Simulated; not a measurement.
# HgO2Rb2, a composed functional: a self-consistent calculation at fixed positions

Program: an electronic-structure code (development build), plane waves with its own PAW datasets. The cell is strained, with displaced atoms. It was generated, and needn't be a real material.

## Input

Lengths are in Å, energies in eV and positions fractional. Keys for the starting density, mixing and convergence are left out.

```yaml
crystal:
  lattice:
    - [0.009881, 4.009939, 0.034488]
    - [4.045028, 0.009881, -0.024907]
    - [2.070297, 1.950588, -7.057305]
  atoms:
    - { symbol: Hg, position: [0.056605, 0.01248, 0.98586] }
    - { symbol: O, position: [0.197383, 0.095134, 0.721206] }
    - { symbol: O, position: [0.771321, 0.85873, 0.270673] }
    - { symbol: Rb, position: [0.306019, 0.314627, 0.363422] }
    - { symbol: Rb, position: [0.697568, 0.639886, 0.674885] }
kpoints:
  mp_grid: { grid: [5, 5, 3], shift: [0.0, 0.5, 0.5] }
magnetization:
  spin_polarized: false
scf:
  occupations: { method: fermi_dirac }
  lower_state_search: "off"
hamiltonian:
  pseudopotentials: { kind: paw }
  xc: { exchange: r2scan, correlation: pbe }
basis:
  ecutwfc: 500
```

## Result

- Free energy: -21518.3746 eV per cell, -4303.6749 eV per atom (its zero depends on the PAW datasets)
- Energy extrapolated to zero smearing: -21518.3746 eV per cell
- Valence electrons: 50
- k-points at the start of the run: 38
- Spin: not polarised

Electrons near each atom are the smooth valence density's integral over a sphere (radii in Å: Hg 1.40, O 0.95, Rb 1.40). The spheres may overlap, only waves up to 11 Å⁻¹ are summed, and the values aren't ionic charges.

| Atom | Electrons |
|---|---|
| Hg 1 | 18.88 |
| O 2 | 5.72 |
| O 3 | 5.57 |
| Rb 4 | 7.53 |
| Rb 5 | 7.52 |

Long-wave Fourier components of the smooth valence density, as the integral over the cell of the density times exp(-iG·r), in electrons:

| h k l | d, Å | Re | Im |
|---|---|---|---|
| 0 0 1 | 7.061 | 7.78 | 2.48 |
| 0 1 1 | 3.901 | 16.0 | 1.04 |
| 0 1 0 | 3.876 | 16.8 | -0.89 |
| 1 0 0 | 3.874 | 12.6 | -4.88 |
| 1 0 1 | 3.840 | 17.4 | -1.85 |
| 0 0 2 | 3.530 | 0.32 | 2.87 |
| 0 1 2 | 3.087 | 12.9 | -1.25 |
| 1 0 -1 | 3.078 | 10.5 | -5.24 |
| 0 1 -1 | 3.049 | 13.5 | -0.73 |
| 1 0 2 | 3.027 | 15.9 | -5.02 |
| 1 1 1 | 2.855 | 26.9 | -1.79 |
| 1 -1 0 | 2.840 | 26.1 | -4.77 |
| 1 -1 -1 | 2.654 | -0.32 | -3.44 |
| 1 1 0 | 2.650 | 1.73 | -6.26 |

This state isn't known to be the ground state.
